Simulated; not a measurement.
# RbZn4As3, PBE: a self-consistent calculation at fixed positions

Program: an electronic-structure code (development build), plane waves with its own PAW datasets. The cell is disordered. It was generated, and needn't be a real material.

## Input

Lengths are in Å, energies in eV and positions fractional. Keys for the starting density, mixing and convergence are left out.

```yaml
crystal:
  lattice:
    - [7.063426, 0.73829, -0.327695]
    - [-0.453896, 4.93993, 0.699353]
    - [0.149853, -0.615895, 5.16835]
  atoms:
    - { symbol: Rb, position: [0.931056, 0.072099, 0.622475] }
    - { symbol: Zn, position: [0.202958, 0.948843, 0.134597] }
    - { symbol: Zn, position: [0.94534, 0.563383, 0.03935] }
    - { symbol: Zn, position: [0.565738, 0.054476, 0.221693] }
    - { symbol: Zn, position: [0.52544, 0.804277, 0.7761] }
    - { symbol: As, position: [0.670055, 0.564208, 0.374639] }
    - { symbol: As, position: [0.328531, 0.451347, 0.104246] }
    - { symbol: As, position: [0.226685, 0.568628, 0.572597] }
kpoints:
  mp_grid: { grid: [3, 4, 4], shift: [0.0, 0.0, 0.0] }
magnetization:
  spin_polarized: false
scf:
  occupations: { method: fermi_dirac }
  lower_state_search: "off"
hamiltonian:
  pseudopotentials: { kind: paw }
  xc: pbe
basis:
  ecutwfc: 420
```

## Result

- Free energy: -31109.9961 eV per cell, -3888.7495 eV per atom (its zero depends on the PAW datasets)
- Energy extrapolated to zero smearing: -31109.9302 eV per cell
- Valence electrons: 102
- k-points at the start of the run: 26
- Spin: not polarised

Electrons near each atom are the smooth valence density's integral over a sphere (radii in Å: Rb 1.40, Zn 1.40, As 1.40). The spheres may overlap, only waves up to 11 Å⁻¹ are summed, and the values aren't ionic charges.

| Atom | Electrons |
|---|---|
| Rb 1 | 7.53 |
| Zn 2 | 11.14 |
| Zn 3 | 11.00 |
| Zn 4 | 11.14 |
| Zn 5 | 11.09 |
| As 6 | 13.88 |
| As 7 | 13.93 |
| As 8 | 13.86 |

Long-wave Fourier components of the smooth valence density, as its integral over the cell times exp(-iG·r), in electrons:

| h k l | d, Å | Re | Im |
|---|---|---|---|
| 1 0 0 | 7.106 | -11.7 | -11.2 |
| 0 0 1 | 5.204 | 5.29 | -16.9 |
| 0 1 0 | 5.009 | -16.1 | 17.2 |
| 1 0 -1 | 4.259 | 1.11 | -15.9 |
| 1 0 1 | 4.141 | 2.59 | -2.08 |
| 1 1 0 | 4.107 | -3.44 | 1.87 |
| 1 -1 0 | 4.082 | -3.90 | 9.14 |
| 0 1 1 | 3.644 | -3.67 | 0.47 |
| 0 1 -1 | 3.574 | 12.2 | -4.56 |
| 2 0 0 | 3.553 | -5.01 | -8.48 |
| 1 -1 -1 | 3.264 | 17.5 | -7.87 |
| 1 1 -1 | 3.225 | -14.8 | -0.91 |
| 1 1 1 | 3.222 | -9.37 | 5.10 |
| 1 -1 1 | 3.161 | -26.9 | -12.1 |

This state isn't known to be the ground state.
